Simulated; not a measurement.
# Ca2Ir4Ga4, r2SCAN +U: a self-consistent calculation at fixed positions

Program: an electronic-structure code (development build), plane waves with its own PAW datasets. The cell is a known structure type with other elements put in, then strained and with its atoms displaced. It was generated, and needn't be a real material.

## Input

Lengths are in Å, energies in eV and positions fractional. Keys for the starting density, mixing and convergence are left out.

```yaml
crystal:
  lattice:
    - [4.048185, 0.090892, 0.047095]
    - [0.090892, 4.152092, 0.023157]
    - [0.113035, 0.055581, 9.751826]
  atoms:
    - { symbol: Ca, position: [0.240064, 0.244592, 0.754165] }
    - { symbol: Ca, position: [0.7655, 0.757626, 0.252695] }
    - { symbol: Ir, position: [0.259008, 0.246097, 0.367059] }
    - { symbol: Ir, position: [0.737812, 0.751991, 0.629196] }
    - { symbol: Ga, position: [0.742282, 0.254354, 0.499677] }
    - { symbol: Ga, position: [0.25449, 0.752642, 0.502869] }
    - { symbol: Ga, position: [0.249336, 0.243317, 0.13628] }
    - { symbol: Ga, position: [0.754088, 0.743464, 0.872668] }
    - { symbol: Ir, position: [0.757092, 0.259756, 0.005485] }
    - { symbol: Ir, position: [0.240841, 0.74709, 0.997388] }
kpoints:
  mp_grid: { grid: [5, 4, 2], shift: [0.5, 0.0, 0.0] }
magnetization:
  spin_polarized: false
scf:
  occupations: { method: fermi_dirac }
  lower_state_search: "off"
hamiltonian:
  pseudopotentials: { kind: paw }
  xc: r2scan
  hubbard:
    projectors: atomic
    sites: [{ species: Ir, l: d, u: 4.8, j: 0.65 }]
basis:
  ecutwfc: 500
```

## Result

- Free energy: -66597.5911 eV per cell, -6659.7591 eV per atom (its zero depends on the PAW datasets)
- Energy extrapolated to zero smearing: -66597.5323 eV per cell
- Valence electrons: 140
- k-points at the start of the run: 22
- Spin: not polarised

Electrons near each atom are the smooth valence density's integral over a sphere (radii in Å: Ca 1.40, Ir 1.40, Ga 1.40). The spheres may overlap, only waves up to 11 Å⁻¹ are summed, and the values aren't ionic charges.

| Atom | Electrons |
|---|---|
| Ca 1 | 8.51 |
| Ca 2 | 8.52 |
| Ir 3 | 16.53 |
| Ir 4 | 16.50 |
| Ga 5 | 12.66 |
| Ga 6 | 12.67 |
| Ga 7 | 12.96 |
| Ga 8 | 12.93 |
| Ir 9 | 16.35 |
| Ir 10 | 16.35 |

Eigenvalues of the Hubbard occupation matrices (for one spin):

- Ir 3 5d: 0.90 0.91 0.92 0.92 0.94
- Ir 4 5d: 0.90 0.91 0.92 0.92 0.93
- Ir 9 5d: 0.83 0.91 0.92 0.93 0.94
- Ir 10 5d: 0.83 0.91 0.92 0.92 0.94

Long-wave Fourier components of the smooth valence density, as its integral over the cell times exp(-iG·r), in electrons:

| h k l | d, Å | Re | Im |
|---|---|---|---|
| 0 0 1 | 9.749 | 2.39 | -0.83 |
| 0 0 2 | 4.875 | 30.5 | -0.12 |
| 0 1 0 | 4.149 | -0.06 | 0.03 |
| 1 0 0 | 4.044 | 0.23 | -0.04 |
| 0 1 1 | 3.832 | -21.7 | -0.87 |
| 0 1 -1 | 3.803 | 19.3 | 0.74 |
| 1 0 1 | 3.766 | -15.4 | -0.32 |
| 1 0 -1 | 3.706 | 21.9 | 0.19 |
| 0 0 3 | 3.250 | 4.66 | 1.77 |
| 0 1 2 | 3.176 | 0.55 | 1.01 |
| 1 0 2 | 3.148 | 2.88 | 2.00 |
| 0 1 -2 | 3.143 | -3.46 | 2.17 |
| 1 0 -2 | 3.078 | -3.59 | 1.09 |
| 1 1 0 | 2.962 | -11.1 | -1.13 |

This state isn't known to be the ground state.
